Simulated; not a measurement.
# Al4O6, a composed functional: a self-consistent calculation at fixed positions

Program: an electronic-structure code (development build), plane waves with its own PAW datasets. The cell is a slab in vacuum. It was generated, and needn't be a real material.

## Input

Lengths are in Å, energies in eV and positions fractional. Keys for the starting density, mixing and convergence are left out.

```yaml
crystal:
  lattice:
    - [4.849097, 0.0, 0.0]
    - [-2.195158, -3.978789, 0.0]
    - [0.0, 0.0, 12.837901]
  atoms:
    - { symbol: Al, position: [0.077225, 0.961313, 0.303948] }
    - { symbol: Al, position: [0.061072, 0.940092, 0.098707] }
    - { symbol: Al, position: [0.396368, 0.640972, 0.271683] }
    - { symbol: Al, position: [0.736245, 0.309856, 0.136493] }
    - { symbol: O, position: [0.767058, 0.96261, 0.203733] }
    - { symbol: O, position: [0.359562, 0.258688, 0.200997] }
    - { symbol: O, position: [0.071217, 0.665467, 0.204032] }
    - { symbol: O, position: [0.032505, 0.28867, 0.033894] }
    - { symbol: O, position: [0.386202, 0.975358, 0.0305] }
    - { symbol: O, position: [0.722199, 0.595846, 0.034394] }
kpoints:
  mp_grid: { grid: [4, 5, 1], shift: [0.0, 0.0, 0.0] }
magnetization:
  spin_polarized: false
scf:
  occupations: { method: fermi_dirac, width: 0.0143 }
  lower_state_search: "off"
hamiltonian:
  pseudopotentials: { kind: paw }
  xc: { exchange: slater, correlation: none }
basis:
  ecutwfc: 420
```

## Result

- Free energy: -5182.7984 eV per cell, -518.2798 eV per atom (its zero depends on the PAW datasets)
- Energy extrapolated to zero smearing: -5182.7951 eV per cell
- Valence electrons: 48
- k-points at the start of the run: 11
- Spin: not polarised

Electrons near each atom are the smooth valence density's integral over a sphere (radii in Å: Al 1.40, O 0.95). The spheres may overlap, only waves up to 11 Å⁻¹ are summed, and the values aren't ionic charges.

| Atom | Electrons |
|---|---|
| Al 1 | 2.85 |
| Al 2 | 4.49 |
| Al 3 | 2.95 |
| Al 4 | 3.75 |
| O 5 | 5.79 |
| O 6 | 5.81 |
| O 7 | 5.90 |
| O 8 | 5.43 |
| O 9 | 5.44 |
| O 10 | 5.49 |

Long-wave Fourier components of the smooth valence density, as its integral over the cell times exp(-iG·r), in electrons:

| h k l | d, Å | Re | Im |
|---|---|---|---|
| 0 0 1 | 12.838 | 25.4 | -29.2 |
| 0 0 2 | 6.419 | -1.51 | -18.2 |
| 0 0 3 | 4.279 | 0.56 | 0.86 |
| 1 0 0 | 4.246 | 3.29 | -1.08 |
| 1 -1 0 | 4.034 | 1.27 | -3.17 |
| 1 0 1 | 4.031 | -0.15 | -1.66 |
| 1 0 -1 | 4.031 | 2.68 | 3.49 |
| 0 1 0 | 3.979 | 2.64 | -0.28 |
| 1 -1 1 | 3.849 | -2.19 | -4.12 |
| 1 -1 -1 | 3.849 | 1.03 | -0.45 |
| 0 1 1 | 3.800 | 1.18 | -3.93 |
| 0 1 -1 | 3.800 | -0.21 | 0.72 |
| 1 0 2 | 3.541 | -0.52 | 0.30 |
| 1 0 -2 | 3.541 | -1.84 | 3.39 |

This state isn't known to be the ground state.
